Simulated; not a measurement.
# Ag2ErIn, r2SCAN: a self-consistent calculation at fixed positions

Program: an electronic-structure code (development build), plane waves with its own PAW datasets. The cell is strained, with displaced atoms. It was generated, and needn't be a real material.

## Input

Lengths are in Å, energies in eV and positions fractional. Keys for the starting density, mixing and convergence are left out.

```yaml
crystal:
  lattice:
    - [-0.072414, 3.368968, 3.3705]
    - [3.437394, -0.043003, 3.341089]
    - [3.462105, 3.364268, -0.067714]
  atoms:
    - { symbol: Ag, position: [0.261396, 0.22405, 0.296993] }
    - { symbol: Ag, position: [0.770332, 0.802229, 0.758079] }
    - { symbol: Er, position: [0.973982, 0.00656, 0.019643], spin: 3.0 }
    - { symbol: In, position: [0.473199, 0.55307, 0.437481] }
kpoints:
  mp_grid: { grid: [5, 5, 5], shift: [0.5, 0.5, 0.5] }
magnetization:
  spin_polarized: true
scf:
  occupations: { method: cold, width: 0.0184 }
hamiltonian:
  pseudopotentials: { kind: paw }
  xc: r2scan
basis:
  ecutwfc: 500
```

## Result

- Free energy: -32920.1144 eV per cell, -8230.0286 eV per atom (its zero depends on the PAW datasets)
- Energy extrapolated to zero smearing: -32920.1145 eV per cell
- Valence electrons: 73
- k-points at the start of the run: 63
- Spin: collinear
- Total spin moment of the cell: about 3.0 μB

Electrons near each atom are the smooth valence density's integral over a sphere (radii in Å: Ag 1.40, Er 1.40, In 1.40). The spheres may overlap, only waves up to 11 Å⁻¹ are summed, and the values aren't ionic charges. The spin moments are the program's own, from other spheres that don't overlap.

| Atom | Electrons | Spin moment, μB |
|---|---|---|
| Ag 1 | 18.26 | 0.00 |
| Ag 2 | 18.26 | 0.00 |
| Er 3 | 19.93 | 2.92 |
| In 4 | 11.63 | 0.00 |

Long-wave Fourier components of the smooth valence density, as its integral over the cell times exp(-iG·r), in electrons:

| h k l | d, Å | Re | Im |
|---|---|---|---|
| 1 0 0 | 3.989 | 8.19 | 1.09 |
| 0 0 1 | 3.983 | 4.44 | -5.03 |
| 0 1 0 | 3.945 | 15.1 | 1.76 |
| 1 1 1 | 3.879 | 3.45 | -0.53 |
| 0 1 1 | 3.485 | -2.71 | 4.94 |
| 1 1 0 | 3.389 | -2.35 | 5.32 |
| 1 0 1 | 3.388 | -3.76 | 12.5 |
| 1 0 -1 | 2.465 | 38.9 | 3.67 |
| 1 -1 0 | 2.446 | 38.1 | 5.09 |
| 1 1 2 | 2.412 | 34.9 | -8.53 |
| 0 1 -1 | 2.410 | 36.0 | -1.22 |
| 1 2 1 | 2.396 | 35.3 | -9.25 |
| 2 1 1 | 2.382 | 35.5 | -4.69 |
| 1 -1 -1 | 2.113 | 6.86 | 3.17 |

This state isn't known to be the ground state. An open f shell has many self-consistent states, and a run often ends in a higher one.
